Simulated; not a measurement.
# Ta5Sb3, PBE: a self-consistent calculation at fixed positions

Program: an electronic-structure code (development build), plane waves with its own PAW datasets. The cell is a crystal's, with a point defect. It was generated, and needn't be a real material.

## Input

Lengths are in Å, energies in eV and positions fractional. Keys for the starting density, mixing and convergence are left out.

```yaml
crystal:
  lattice:
    - [0.00555, -0.00364, 3.561482]
    - [5.113546, -5.073341, 1.794018]
    - [5.205479, 5.170824, -1.777982]
  atoms:
    - { symbol: Ta, position: [0.051911, 0.987518, 0.983008] }
    - { symbol: Ta, position: [0.309499, 0.045401, 0.67187] }
    - { symbol: Ta, position: [0.40413, 0.28931, 0.057966] }
    - { symbol: Ta, position: [0.70735, 0.934884, 0.317065] }
    - { symbol: Ta, position: [0.625015, 0.698432, 0.93889] }
    - { symbol: Sb, position: [0.061767, 0.256971, 0.36247] }
    - { symbol: Sb, position: [0.296957, 0.643982, 0.229907] }
    - { symbol: Sb, position: [0.997574, 0.73514, 0.666613] }
kpoints:
  mp_grid: { grid: [5, 3, 3], shift: [0.0, 0.5, 0.0] }
magnetization:
  spin_polarized: false
scf:
  occupations: { method: fermi_dirac }
  lower_state_search: "off"
hamiltonian:
  pseudopotentials: { kind: paw }
  xc: pbe
basis:
  ecutwfc: 420
```

## Result

- Free energy: -69112.4905 eV per cell, -8639.0613 eV per atom (its zero depends on the PAW datasets)
- Energy extrapolated to zero smearing: -69112.4025 eV per cell
- Valence electrons: 110
- k-points at the start of the run: 23
- Spin: not polarised

Electrons near each atom are the smooth valence density's integral over a sphere (radii in Å: Ta 1.40, Sb 1.40). The spheres may overlap, only waves up to 11 Å⁻¹ are summed, and the values aren't ionic charges.

| Atom | Electrons |
|---|---|
| Ta 1 | 11.38 |
| Ta 2 | 11.06 |
| Ta 3 | 11.04 |
| Ta 4 | 11.11 |
| Ta 5 | 11.36 |
| Sb 6 | 13.28 |
| Sb 7 | 13.35 |
| Sb 8 | 13.41 |

Long-wave Fourier components of the smooth valence density, as its integral over the cell times exp(-iG·r), in electrons:

| h k l | d, Å | Re | Im |
|---|---|---|---|
| 0 0 1 | 7.338 | 8.81 | -10.9 |
| 0 1 0 | 7.200 | 16.2 | 12.5 |
| 0 1 1 | 5.159 | -14.8 | 11.0 |
| 0 1 -1 | 5.120 | 7.72 | -4.45 |
| 0 0 2 | 3.669 | -6.80 | -0.05 |
| 0 2 0 | 3.600 | -15.9 | -9.09 |
| 1 1 0 | 3.370 | -3.86 | 2.68 |
| 1 1 -1 | 3.366 | 5.95 | 6.18 |
| 1 0 -1 | 3.363 | -9.78 | -4.72 |
| 1 0 0 | 3.362 | 6.88 | -13.8 |
| 0 1 2 | 3.279 | 8.31 | -8.64 |
| 0 1 -2 | 3.259 | -3.90 | -13.2 |
| 0 2 1 | 3.242 | 5.25 | 2.14 |
| 0 2 -1 | 3.222 | -2.26 | -3.90 |

This state isn't known to be the ground state.
